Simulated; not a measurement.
# Pt2Cs4Cl12, a composed functional: a self-consistent calculation at fixed positions

Program: an electronic-structure code (development build), plane waves with its own PAW datasets. The cell is strained, with displaced atoms. It was generated, and needn't be a real material. It carries a charge of -2 e.

## Input

Lengths are in Å, energies in eV and positions fractional. Keys for the starting density, mixing and convergence are left out.

```yaml
crystal:
  lattice:
    - [-4.868133, -0.174309, 4.937542]
    - [4.913962, -0.168803, 4.983371]
    - [0.005506, 10.221754, -0.343112]
  atoms:
    - { symbol: Pt, position: [0.981789, 0.021632, 0.98266] }
    - { symbol: Pt, position: [0.505376, 0.489073, 0.506802] }
    - { symbol: Cs, position: [0.001321, 0.512425, 0.249476] }
    - { symbol: Cs, position: [0.501964, 0.032495, 0.738555] }
    - { symbol: Cs, position: [0.00138, 0.491144, 0.767788] }
    - { symbol: Cs, position: [0.489628, 0.028009, 0.257893] }
    - { symbol: Cl, position: [0.263989, 0.725814, 0.491765] }
    - { symbol: Cl, position: [0.745718, 0.271034, 0.987737] }
    - { symbol: Cl, position: [0.989981, 0.039217, 0.244132] }
    - { symbol: Cl, position: [0.486361, 0.51975, 0.747108] }
    - { symbol: Cl, position: [0.217013, 0.810723, 0.979352] }
    - { symbol: Cl, position: [0.733977, 0.262899, 0.506973] }
    - { symbol: Cl, position: [0.019735, 0.022648, 0.772478] }
    - { symbol: Cl, position: [0.521932, 0.523737, 0.301137] }
    - { symbol: Cl, position: [0.232096, 0.24111, 0.997119] }
    - { symbol: Cl, position: [0.723948, 0.75497, 0.468992] }
    - { symbol: Cl, position: [0.28446, 0.231351, 0.490143] }
    - { symbol: Cl, position: [0.749171, 0.76766, 0.005413] }
kpoints:
  mp_grid: { grid: [3, 3, 2], shift: [0.5, 0.5, 0.5] }
magnetization:
  spin_polarized: false
scf:
  occupations: { method: fermi_dirac }
  lower_state_search: "off"
hamiltonian:
  pseudopotentials: { kind: paw }
  xc: { exchange: b88, correlation: pbe }
total_charge: -2
basis:
  ecutwfc: 420
```

## Result

- Free energy: -60909.2598 eV per cell, -3383.8478 eV per atom (its zero depends on the PAW datasets)
- Energy extrapolated to zero smearing: -60909.1495 eV per cell
- Valence electrons: 158
- k-points at the start of the run: 9
- Spin: not polarised

Electrons near each atom are the smooth valence density's integral over a sphere (radii in Å: Pt 1.40, Cs 1.40, Cl 1.28). The spheres may overlap, only waves up to 11 Å⁻¹ are summed, and the values aren't ionic charges.

| Atom | Electrons |
|---|---|
| Pt 1 | 17.35 |
| Pt 2 | 17.38 |
| Cs 3 | 6.74 |
| Cs 4 | 6.74 |
| Cs 5 | 6.74 |
| Cs 6 | 6.75 |
| Cl 7 | 6.29 |
| Cl 8 | 6.28 |
| Cl 9 | 6.22 |
| Cl 10 | 6.25 |
| Cl 11 | 6.41 |
| Cl 12 | 6.38 |
| Cl 13 | 6.44 |
| Cl 14 | 6.49 |
| Cl 15 | 6.32 |
| Cl 16 | 6.28 |
| Cl 17 | 6.31 |
| Cl 18 | 6.26 |

Long-wave Fourier components of the smooth valence density, as the integral over the cell of the density times exp(-iG·r), in electrons:

| h k l | d, Å | Re | Im |
|---|---|---|---|
| 0 0 1 | 10.204 | -1.12 | 2.29 |
| 0 1 0 | 6.992 | 1.65 | -6.97 |
| 1 0 0 | 6.927 | -1.75 | 2.10 |
| 0 1 -1 | 5.899 | 32.8 | -2.53 |
| 1 0 -1 | 5.865 | 37.7 | 0.32 |
| 0 1 1 | 5.646 | 36.7 | -0.94 |
| 1 0 1 | 5.606 | 42.0 | 2.02 |
| 0 0 2 | 5.102 | 28.6 | 12.2 |
| 1 1 0 | 4.952 | 27.7 | -3.45 |
| 1 -1 0 | 4.891 | 28.3 | -0.77 |
| 1 1 -1 | 4.579 | -0.53 | -7.83 |
| 1 -1 -1 | 4.413 | 0.12 | 2.62 |
| 1 -1 1 | 4.408 | -0.21 | 2.79 |
| 1 1 1 | 4.340 | -1.51 | 2.23 |

This state isn't known to be the ground state.
